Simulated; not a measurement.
# Pt2H7K4, PBEsol: a self-consistent calculation at fixed positions

Program: an electronic-structure code (development build), plane waves with its own PAW datasets. The cell is a crystal's, with a point defect. It was generated, and needn't be a real material.

## Input

Lengths are in Å, energies in eV and positions fractional. Keys for the starting density, mixing and convergence are left out.

```yaml
crystal:
  lattice:
    - [5.487957, -0.005114, -0.007729]
    - [-0.005114, 5.547352, -0.006949]
    - [-0.011194, -0.010065, 8.167246]
  atoms:
    - { symbol: Pt, position: [0.996039, 0.004064, 0.99869] }
    - { symbol: Pt, position: [0.500911, 0.492514, 0.490409] }
    - { symbol: H, position: [0.202214, 0.207179, 0.992588] }
    - { symbol: H, position: [0.30751, 0.692529, 0.500844] }
    - { symbol: H, position: [0.800067, 0.801569, 0.002558] }
    - { symbol: H, position: [0.999773, 0.996635, 0.19438] }
    - { symbol: H, position: [0.496484, 0.498061, 0.702568] }
    - { symbol: H, position: [0.491845, 0.498767, 0.304163] }
    - { symbol: H, position: [0.013056, 0.001561, 0.801033] }
    - { symbol: K, position: [0.024151, 0.477851, 0.251702] }
    - { symbol: K, position: [0.015979, 0.508362, 0.755238] }
    - { symbol: K, position: [0.493905, 0.997585, 0.246959] }
    - { symbol: K, position: [0.488826, 0.000476, 0.745516] }
kpoints:
  mp_grid: { grid: [4, 3, 3], shift: [0.0, 0.5, 0.0] }
magnetization:
  spin_polarized: false
scf:
  occupations: { method: fermi_dirac }
  lower_state_search: "off"
hamiltonian:
  pseudopotentials: { kind: paw }
  xc: pbesol
basis:
  ecutwfc: 420
```

## Result

- Free energy: -30944.8488 eV per cell, -2380.3730 eV per atom (its zero depends on the PAW datasets)
- Energy extrapolated to zero smearing: -30944.8076 eV per cell
- Valence electrons: 79
- k-points at the start of the run: 19
- Spin: not polarised

Electrons near each atom are the smooth valence density's integral over a sphere (radii in Å: Pt 1.40, H 0.66, K 1.40). The spheres may overlap, only waves up to 11 Å⁻¹ are summed, and the values aren't ionic charges.

| Atom | Electrons |
|---|---|
| Pt 1 | 17.55 |
| Pt 2 | 17.33 |
| H 3 | 0.73 |
| H 4 | 0.74 |
| H 5 | 0.76 |
| H 6 | 0.73 |
| H 7 | 0.67 |
| H 8 | 0.79 |
| H 9 | 0.72 |
| K 10 | 7.85 |
| K 11 | 7.84 |
| K 12 | 7.84 |
| K 13 | 7.84 |

Long-wave Fourier components of the smooth valence density, as its integral over the cell times exp(-iG·r), in electrons:

| h k l | d, Å | Re | Im |
|---|---|---|---|
| 0 0 1 | 8.167 | 1.17 | -0.81 |
| 0 1 0 | 5.547 | 0.33 | -0.86 |
| 1 0 0 | 5.488 | 0.15 | -3.11 |
| 0 1 -1 | 4.594 | 31.8 | -1.41 |
| 0 1 1 | 4.584 | 29.5 | 0.44 |
| 1 0 -1 | 4.561 | 31.0 | 0.06 |
| 1 0 1 | 4.549 | 30.9 | 2.11 |
| 0 0 2 | 4.084 | 1.65 | 1.90 |
| 1 -1 0 | 3.905 | 6.66 | 1.99 |
| 1 1 0 | 3.898 | 4.74 | 0.90 |
| 1 -1 -1 | 3.523 | 0.44 | 1.52 |
| 1 1 -1 | 3.523 | -1.55 | 0.06 |
| 1 -1 1 | 3.523 | 3.80 | -0.11 |
| 1 1 1 | 3.513 | -2.69 | -1.05 |

This state isn't known to be the ground state.
